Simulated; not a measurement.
# CuS2O4, r2SCAN +U with spin-orbit coupling: a self-consistent calculation at fixed positions

Program: an electronic-structure code (development build), plane waves with its own PAW datasets. The cell is a known structure type with other elements put in, at an estimated volume. It was generated, and needn't be a real material.

## Input

Lengths are in Å, energies in eV and positions fractional. Keys for the starting density, mixing and convergence are left out.

```yaml
crystal:
  lattice:
    - [0.0, 3.666581, 0.0]
    - [3.666581, 0.0, 0.0]
    - [1.83329, 1.83329, -5.656014]
  atoms:
    - { symbol: Cu, position: [0.0, 0.0, 0.0], spin: 1, spin_axis: [0.68691, 0.72654, 0.01696] }
    - { symbol: S, position: [0.3513, 0.3513, 0.2974] }
    - { symbol: S, position: [0.6487, 0.6487, 0.7026] }
    - { symbol: O, position: [0.5, 0.0, 0.0] }
    - { symbol: O, position: [0.0, 0.5, 0.0] }
    - { symbol: O, position: [0.75, 0.25, 0.5] }
    - { symbol: O, position: [0.25, 0.75, 0.5] }
kpoints:
  mp_grid: { grid: [5, 5, 3], shift: [0.5, 0.5, 0.5] }
magnetization:
  noncollinear: true
  spin_orbit: true
scf:
  occupations: { method: fermi_dirac }
hamiltonian:
  pseudopotentials: { kind: paw_fr }
  xc: r2scan
  hubbard:
    projectors: all-electron-ortho-atomic
    sites: [{ species: Cu, l: d, u_eff: 6.98 }]
basis:
  ecutwfc: 500
```

## Result

- Free energy: -10699.0979 eV per cell, -1528.4426 eV per atom (its zero depends on the PAW datasets)
- Energy extrapolated to zero smearing: -10699.0664 eV per cell
- Valence electrons: 55
- k-points at the start of the run: 38
- Spin: spinor wavefunctions
- Total spin moment of the cell: about (0.6, 0.7, 0.0) μB

Electrons near each atom are the smooth valence density's integral over a sphere (radii in Å: Cu 1.40, S 1.32, O 0.95). The spheres may overlap, only waves up to 11 Å⁻¹ are summed, and the values aren't ionic charges. The spin moments are the program's own, under a smooth weight round each atom that overlaps its neighbours', so an atom can show some of a neighbour's spin and they needn't add up to the total.

| Atom | Electrons | Spin moment (x, y, z), μB |
|---|---|---|
| Cu 1 | 19.82 | 0.53, 0.56, 0.01 |
| S 2 | 4.87 | -0.01, -0.01, 0.00 |
| S 3 | 4.87 | -0.01, -0.01, 0.00 |
| O 4 | 5.64 | 0.16, 0.17, 0.00 |
| O 5 | 5.64 | 0.16, 0.17, 0.00 |
| O 6 | 5.45 | -0.02, -0.02, 0.00 |
| O 7 | 5.45 | -0.02, -0.02, 0.00 |

Eigenvalues of the Hubbard occupation matrices (spin and orbital together):

- Cu 1 3d: 0.29 0.98 0.98 0.98 0.99 0.99 0.99 0.99 1.00 1.00

Long-wave Fourier components of the smooth valence density, as its integral over the cell times exp(-iG·r), in electrons:

| h k l | d, Å | Re | Im |
|---|---|---|---|
| 0 0 1 | 5.656 | 14.8 | 0.00 |
| 0 1 0 | 3.488 | 11.7 | 0.00 |
| 1 0 0 | 3.488 | 11.7 | 0.00 |
| 0 1 1 | 3.488 | 11.7 | 0.00 |
| 1 0 1 | 3.488 | 11.7 | 0.00 |
| 0 0 2 | 2.828 | 27.4 | 0.00 |
| 0 1 -1 | 2.629 | 17.0 | 0.00 |
| 1 0 -1 | 2.629 | 17.0 | 0.00 |
| 0 1 2 | 2.629 | 17.0 | 0.00 |
| 1 0 2 | 2.629 | 17.0 | 0.00 |
| 1 -1 0 | 2.593 | 1.12 | 0.00 |
| 1 1 1 | 2.593 | 1.13 | 0.00 |
| 1 1 0 | 2.357 | 11.8 | 0.00 |
| 1 -1 1 | 2.357 | 11.8 | 0.00 |

This state isn't known to be the ground state.
